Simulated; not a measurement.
# NiMn3N, r2SCAN: a self-consistent calculation at fixed positions

Program: an electronic-structure code (development build), plane waves with its own PAW datasets. The cell matches entry 1009044 of the Crystallography Open Database, at 1.008 times its volume per atom.

## Input

Lengths are in Å, energies in eV and positions fractional. Keys for the starting density, mixing and convergence are left out.

```yaml
crystal:
  lattice:
    - [3.896005, 0.0, 0.0]
    - [0.0, 3.896005, 0.0]
    - [0.0, 0.0, 3.896005]
  atoms:
    - { symbol: Ni, position: [0.0, 0.0, 0.0] }
    - { symbol: Mn, position: [0.0, 0.5, 0.5] }
    - { symbol: Mn, position: [0.5, 0.0, 0.5] }
    - { symbol: Mn, position: [0.5, 0.5, 0.0] }
    - { symbol: "N", position: [0.5, 0.5, 0.5] }
kpoints:
  mp_grid: { grid: [5, 5, 5], shift: [0.5, 0.5, 0.5] }
magnetization:
  spin_polarized: false
scf:
  occupations: { method: methfessel_paxton, width: 0.0364 }
  lower_state_search: "off"
hamiltonian:
  pseudopotentials: { kind: paw }
  xc: r2scan
basis:
  ecutwfc: 500
```

## Result

- Free energy: -17939.8046 eV per cell, -3587.9609 eV per atom (its zero depends on the PAW datasets)
- Energy extrapolated to zero smearing: -17939.8043 eV per cell
- Valence electrons: 68
- k-points at the start of the run: 10
- Spin: not polarised

Electrons near each atom are the smooth valence density's integral over a sphere (radii in Å: Ni 1.38, Mn 1.40, N 1.02). The spheres may overlap, only waves up to 11 Å⁻¹ are summed, and the values aren't ionic charges.

| Atom | Electrons |
|---|---|
| Ni 1 | 17.50 |
| Mn 2 | 14.87 |
| Mn 3 | 14.87 |
| Mn 4 | 14.87 |
| N 5 | 5.19 |

Long-wave Fourier components of the smooth valence density, as its integral over the cell times exp(-iG·r), in electrons:

| h k l | d, Å | Re | Im |
|---|---|---|---|
| 0 0 1 | 3.896 | -0.61 | 0.00 |
| 0 1 0 | 3.896 | -0.61 | 0.00 |
| 1 0 0 | 3.896 | -0.61 | 0.00 |
| 0 1 1 | 2.755 | 6.26 | 0.00 |
| 0 1 -1 | 2.755 | 6.26 | 0.00 |
| 1 0 1 | 2.755 | 6.26 | 0.00 |
| 1 0 -1 | 2.755 | 6.26 | 0.00 |
| 1 1 0 | 2.755 | 6.26 | 0.00 |
| 1 -1 0 | 2.755 | 6.26 | 0.00 |
| 1 1 1 | 2.249 | 33.9 | 0.00 |
| 1 1 -1 | 2.249 | 33.9 | 0.00 |
| 1 -1 1 | 2.249 | 33.9 | 0.00 |
| 1 -1 -1 | 2.249 | 33.9 | 0.00 |
| 0 0 2 | 1.948 | 34.0 | 0.00 |

This state isn't known to be the ground state.
